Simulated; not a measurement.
# SbBeF6, HSE06: a self-consistent calculation at fixed positions

Program: an electronic-structure code (development build), plane waves with its own PAW datasets. The cell is a known structure type with other elements put in, then strained and with its atoms displaced. It was generated, and needn't be a real material.

## Input

Lengths are in Å, energies in eV and positions fractional. Keys for the starting density, mixing and convergence are left out.

```yaml
crystal:
  lattice:
    - [2.629429, 4.681293, 0.050798]
    - [-2.609673, 4.669887, -0.006922]
    - [0.043687, -3.094996, 4.637034]
  atoms:
    - { symbol: Sb, position: [0.034685, 0.967809, 0.986541] }
    - { symbol: Be, position: [0.482036, 0.499226, 0.525485] }
    - { symbol: F, position: [0.421985, 0.812904, 0.237082] }
    - { symbol: F, position: [0.019548, 0.426823, 0.252712] }
    - { symbol: F, position: [0.810963, 0.020824, 0.247397] }
    - { symbol: F, position: [0.597351, 0.202751, 0.75916] }
    - { symbol: F, position: [0.995384, 0.585441, 0.747893] }
    - { symbol: F, position: [0.205221, 0.975605, 0.735156] }
kpoints:
  mp_grid: { grid: [3, 3, 2], shift: [0, 0, 0] }
magnetization:
  spin_polarized: false
scf:
  occupations: { method: fermi_dirac, width: 0.0128 }
hamiltonian:
  pseudopotentials: { kind: paw }
  xc: hse06
basis:
  ecutwfc: 420
```

## Result

The hybrid ran on the mesh above. Its free energy and density were then corrected to a 4×4×4 mesh, by adding the change that a PBE run showed between the two meshes.

- Free energy: -11426.9178 eV per cell, -1428.3647 eV per atom (its zero depends on the PAW datasets)
- Valence electrons: 59
- k-points at the start of the run: 10
- Spin: not polarised

Electrons near each atom are the smooth valence density's integral over a sphere (radii in Å: Sb 1.40, Be 1.31, F 0.96). The spheres may overlap, only waves up to 11 Å⁻¹ are summed, and the values aren't ionic charges.

| Atom | Electrons |
|---|---|
| Sb 1 | 13.53 |
| Be 2 | 0.69 |
| F 3 | 6.76 |
| F 4 | 6.67 |
| F 5 | 6.68 |
| F 6 | 6.69 |
| F 7 | 6.76 |
| F 8 | 6.70 |

Long-wave Fourier components of the smooth valence density, as its integral over the cell times exp(-iG·r), in electrons:

| h k l | d, Å | Re | Im |
|---|---|---|---|
| 0 0 1 | 4.651 | 10.7 | 0.96 |
| 1 1 -1 | 4.421 | 16.7 | -2.21 |
| 1 0 0 | 4.381 | 16.0 | -2.53 |
| 0 1 0 | 4.318 | 15.7 | 2.45 |
| 1 1 0 | 3.901 | 7.59 | 0.41 |
| 0 1 -1 | 3.844 | 6.61 | 1.68 |
| 1 0 -1 | 3.787 | 4.76 | -1.99 |
| 1 0 1 | 2.807 | 11.0 | -0.72 |
| 1 1 -2 | 2.783 | 12.9 | -1.50 |
| 0 1 1 | 2.752 | 11.2 | 1.96 |
| 2 1 -1 | 2.683 | -3.64 | -0.43 |
| 1 2 -1 | 2.674 | -6.68 | 2.21 |
| 1 -1 0 | 2.619 | -7.33 | -3.12 |
| 1 1 1 | 2.406 | 2.50 | 1.84 |

This state isn't known to be the ground state.
